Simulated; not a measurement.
# Ba4O12Mn4, PBE +U: a self-consistent calculation at fixed positions

Program: an electronic-structure code (development build), plane waves with its own PAW datasets. The cell matches entry 1524992 of the Crystallography Open Database, at 0.987 times its volume per atom.

## Input

Lengths are in Å, energies in eV and positions fractional. Keys for the starting density, mixing and convergence are left out.

```yaml
crystal:
  lattice:
    - [2.83422105, 4.90901621, 0.0]
    - [-2.83422105, 4.90901621, 4.78442795]
    - [5.6684421, 0.0, 4.78442795]
  atoms:
    - { symbol: Ba, position: [0.125, 0.5417, 0.2083] }
    - { symbol: Ba, position: [0.625, 0.0417, 0.7083] }
    - { symbol: Ba, position: [0.37495, 0.95835, 0.29165] }
    - { symbol: Ba, position: [0.87495, 0.45835, 0.79165] }
    - { symbol: O, position: [0.112, 0.204, 0.046] }
    - { symbol: O, position: [0.612, 0.704, 0.546] }
    - { symbol: O, position: [0.125, 0.033, 0.717] }
    - { symbol: O, position: [0.625, 0.533, 0.217] }
    - { symbol: O, position: [0.138, 0.704, 0.546] }
    - { symbol: O, position: [0.638, 0.204, 0.046] }
    - { symbol: O, position: [0.388, 0.296, 0.454] }
    - { symbol: O, position: [0.888, 0.796, 0.954] }
    - { symbol: O, position: [0.375, 0.467, 0.783] }
    - { symbol: O, position: [0.875, 0.967, 0.283] }
    - { symbol: O, position: [0.362, 0.796, 0.954] }
    - { symbol: O, position: [0.862, 0.296, 0.454] }
    - { symbol: Mn, position: [0.0, 0.0, 0.0] }
    - { symbol: Mn, position: [0.5, 0.5, 0.5] }
    - { symbol: Mn, position: [0.25, 0.75, 0.75] }
    - { symbol: Mn, position: [0.75, 0.25, 0.25] }
kpoints:
  mp_grid: { grid: [4, 3, 3], shift: [0.0, 0.5, 0.5] }
magnetization:
  spin_polarized: true
scf:
  occupations: { method: cold, width: 0.0112 }
hamiltonian:
  pseudopotentials: { kind: paw }
  xc: pbe
  hubbard:
    projectors: all-electron-ortho-atomic
    sites: [{ species: Mn, l: d, u_eff: 6.67 }]
basis:
  ecutwfc: 420
```

## Result

- Free energy: -46200.7517 eV per cell, -2310.0376 eV per atom (its zero depends on the PAW datasets)
- Energy extrapolated to zero smearing: -46200.7517 eV per cell
- Valence electrons: 172
- k-points at the start of the run: 19 (the crystal's symmetry wasn't imposed)
- Spin: collinear
- Total spin moment of the cell: about 0.0 μB

Electrons near each atom are the smooth valence density's integral over a sphere (radii in Å: Ba 1.40, O 0.95, Mn 1.40). The spheres may overlap, only waves up to 11 Å⁻¹ are summed, and the values aren't ionic charges. The spin moments are the program's own, from other spheres that don't overlap.

| Atom | Electrons | Spin moment, μB |
|---|---|---|
| Ba 1 | 7.38 | 0.00 |
| Ba 2 | 7.38 | 0.00 |
| Ba 3 | 7.38 | 0.00 |
| Ba 4 | 7.38 | 0.00 |
| O 5 | 5.66 | 0.00 |
| O 6 | 5.66 | 0.00 |
| O 7 | 5.66 | 0.00 |
| O 8 | 5.66 | 0.00 |
| O 9 | 5.66 | 0.00 |
| O 10 | 5.66 | 0.00 |
| O 11 | 5.66 | 0.00 |
| O 12 | 5.66 | 0.00 |
| O 13 | 5.66 | 0.00 |
| O 14 | 5.66 | 0.00 |
| O 15 | 5.66 | 0.00 |
| O 16 | 5.66 | 0.00 |
| Mn 17 | 15.56 | -3.03 |
| Mn 18 | 15.56 | -3.03 |
| Mn 19 | 15.56 | 3.03 |
| Mn 20 | 15.56 | 3.03 |

Long-wave Fourier components of the smooth valence density, as its integral over the cell times exp(-iG·r), in electrons:

| h k l | d, Å | Re | Im |
|---|---|---|---|
| 1 1 0 | 4.909 | 52.7 | 0.00 |
| 0 1 -1 | 4.909 | 52.7 | 0.00 |
| 1 0 1 | 4.909 | 52.7 | 0.00 |
| 1 2 1 | 3.426 | -0.12 | 0.00 |
| 1 0 -1 | 3.426 | 0.12 | 0.00 |
| 1 1 2 | 3.426 | 0.12 | 0.00 |
| 0 0 2 | 3.426 | -0.12 | 0.00 |
| 0 2 0 | 3.426 | 0.12 | 0.00 |
| 1 -1 0 | 3.426 | -0.12 | 0.00 |
| 1 2 -1 | 2.834 | 34.6 | 0.00 |
| 2 1 1 | 2.834 | 34.6 | 0.00 |
| 1 -1 2 | 2.834 | 34.6 | 0.01 |
| 2 2 0 | 2.454 | 8.63 | 0.00 |
| 0 2 -2 | 2.454 | 8.63 | 0.00 |

This state isn't known to be the ground state.
